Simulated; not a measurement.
# KCa15S16, r2SCAN: a self-consistent calculation at fixed positions

Program: an electronic-structure code (development build), plane waves with its own PAW datasets. The cell is a crystal's, with a point defect. It was generated, and needn't be a real material.

## Input

Lengths are in Å, energies in eV and positions fractional. Keys for the starting density, mixing and convergence are left out.

```yaml
crystal:
  lattice:
    - [-5.73134072, 5.73134072, 5.73134072]
    - [5.73134072, -5.73134072, 5.73134072]
    - [5.73134072, 5.73134072, -5.73134072]
  atoms:
    - { symbol: K, position: [0.0, 0.0, 0.0] }
    - { symbol: Ca, position: [0.0, 0.25, 0.75] }
    - { symbol: Ca, position: [0.0, 0.5, 0.5] }
    - { symbol: Ca, position: [0.0, 0.75, 0.25] }
    - { symbol: Ca, position: [0.25, 0.0, 0.75] }
    - { symbol: Ca, position: [0.25, 0.25, 0.5] }
    - { symbol: Ca, position: [0.25, 0.5, 0.25] }
    - { symbol: Ca, position: [0.25, 0.75, 0.0] }
    - { symbol: Ca, position: [0.5, 0.0, 0.5] }
    - { symbol: Ca, position: [0.5, 0.25, 0.25] }
    - { symbol: Ca, position: [0.5, 0.5, 0.0] }
    - { symbol: Ca, position: [0.5, 0.75, 0.75] }
    - { symbol: Ca, position: [0.75, 0.0, 0.25] }
    - { symbol: Ca, position: [0.75, 0.25, 0.0] }
    - { symbol: Ca, position: [0.75, 0.5, 0.75] }
    - { symbol: Ca, position: [0.75, 0.75, 0.5] }
    - { symbol: S, position: [0.5, 0.5, 0.5] }
    - { symbol: S, position: [0.5, 0.75, 0.25] }
    - { symbol: S, position: [0.5, 0.0, 0.0] }
    - { symbol: S, position: [0.5, 0.25, 0.75] }
    - { symbol: S, position: [0.75, 0.5, 0.25] }
    - { symbol: S, position: [0.75, 0.75, 0.0], spin: 0.1667 }
    - { symbol: S, position: [0.75, 0.0, 0.75], spin: 0.1667 }
    - { symbol: S, position: [0.75, 0.25, 0.5] }
    - { symbol: S, position: [0.0, 0.5, 0.0] }
    - { symbol: S, position: [0.0, 0.75, 0.75], spin: 0.1667 }
    - { symbol: S, position: [0.0, 0.0, 0.5] }
    - { symbol: S, position: [0.0, 0.25, 0.25], spin: 0.1667 }
    - { symbol: S, position: [0.25, 0.5, 0.75] }
    - { symbol: S, position: [0.25, 0.75, 0.5] }
    - { symbol: S, position: [0.25, 0.0, 0.25], spin: 0.1667 }
    - { symbol: S, position: [0.25, 0.25, 0.0], spin: 0.1667 }
kpoints:
  mp_grid: { grid: [3, 3, 3], shift: [0.5, 0.5, 0.5] }
magnetization:
  spin_polarized: true
scf:
  occupations: { method: fermi_dirac, width: 0.0248 }
hamiltonian:
  pseudopotentials: { kind: paw }
  xc: r2scan
basis:
  ecutwfc: 500
```

## Result

- Free energy: -43434.8397 eV per cell, -1357.3387 eV per atom (its zero depends on the PAW datasets)
- Energy extrapolated to zero smearing: -43434.8339 eV per cell
- Valence electrons: 255
- k-points at the start of the run: 4
- Spin: collinear, with every site's spin moment under 0.01 μB

Electrons near each atom are the smooth valence density's integral over a sphere (radii in Å: K 1.40, Ca 1.40, S 1.32). The spheres may overlap, only waves up to 11 Å⁻¹ are summed, and the values aren't ionic charges.

| Atom | Electrons |
|---|---|
| K 1 | 8.01 |
| Ca 2 | 8.41 |
| Ca 3 | 8.42 |
| Ca 4 | 8.41 |
| Ca 5 | 8.41 |
| Ca 6 | 8.41 |
| Ca 7 | 8.41 |
| Ca 8 | 8.41 |
| Ca 9 | 8.42 |
| Ca 10 | 8.41 |
| Ca 11 | 8.42 |
| Ca 12 | 8.41 |
| Ca 13 | 8.41 |
| Ca 14 | 8.41 |
| Ca 15 | 8.41 |
| Ca 16 | 8.41 |
| S 17 | 5.41 |
| S 18 | 5.40 |
| S 19 | 5.41 |
| S 20 | 5.40 |
| S 21 | 5.40 |
| S 22 | 5.39 |
| S 23 | 5.39 |
| S 24 | 5.40 |
| S 25 | 5.41 |
| S 26 | 5.39 |
| S 27 | 5.41 |
| S 28 | 5.39 |
| S 29 | 5.40 |
| S 30 | 5.40 |
| S 31 | 5.39 |
| S 32 | 5.39 |

Long-wave Fourier components of the smooth valence density, as its integral over the cell times exp(-iG·r), in electrons:

| h k l | d, Å | Re | Im |
|---|---|---|---|
| 0 0 1 | 8.105 | -0.75 | 0.00 |
| 0 1 0 | 8.105 | -0.75 | 0.00 |
| 0 1 -1 | 8.105 | -0.75 | 0.00 |
| 1 0 0 | 8.105 | -0.75 | 0.00 |
| 1 0 -1 | 8.105 | -0.75 | 0.00 |
| 1 -1 0 | 8.105 | -0.75 | 0.00 |
| 1 1 -1 | 5.731 | -0.58 | 0.00 |
| 1 -1 1 | 5.731 | -0.58 | 0.00 |
| 1 -1 -1 | 5.731 | -0.58 | 0.00 |
| 0 2 -1 | 4.680 | -0.65 | 0.00 |
| 1 1 0 | 4.680 | -0.65 | 0.00 |
| 1 1 -2 | 4.680 | -0.65 | 0.00 |
| 2 0 -1 | 4.680 | -0.65 | 0.00 |
| 0 1 1 | 4.680 | -0.65 | 0.00 |

This state isn't known to be the ground state.
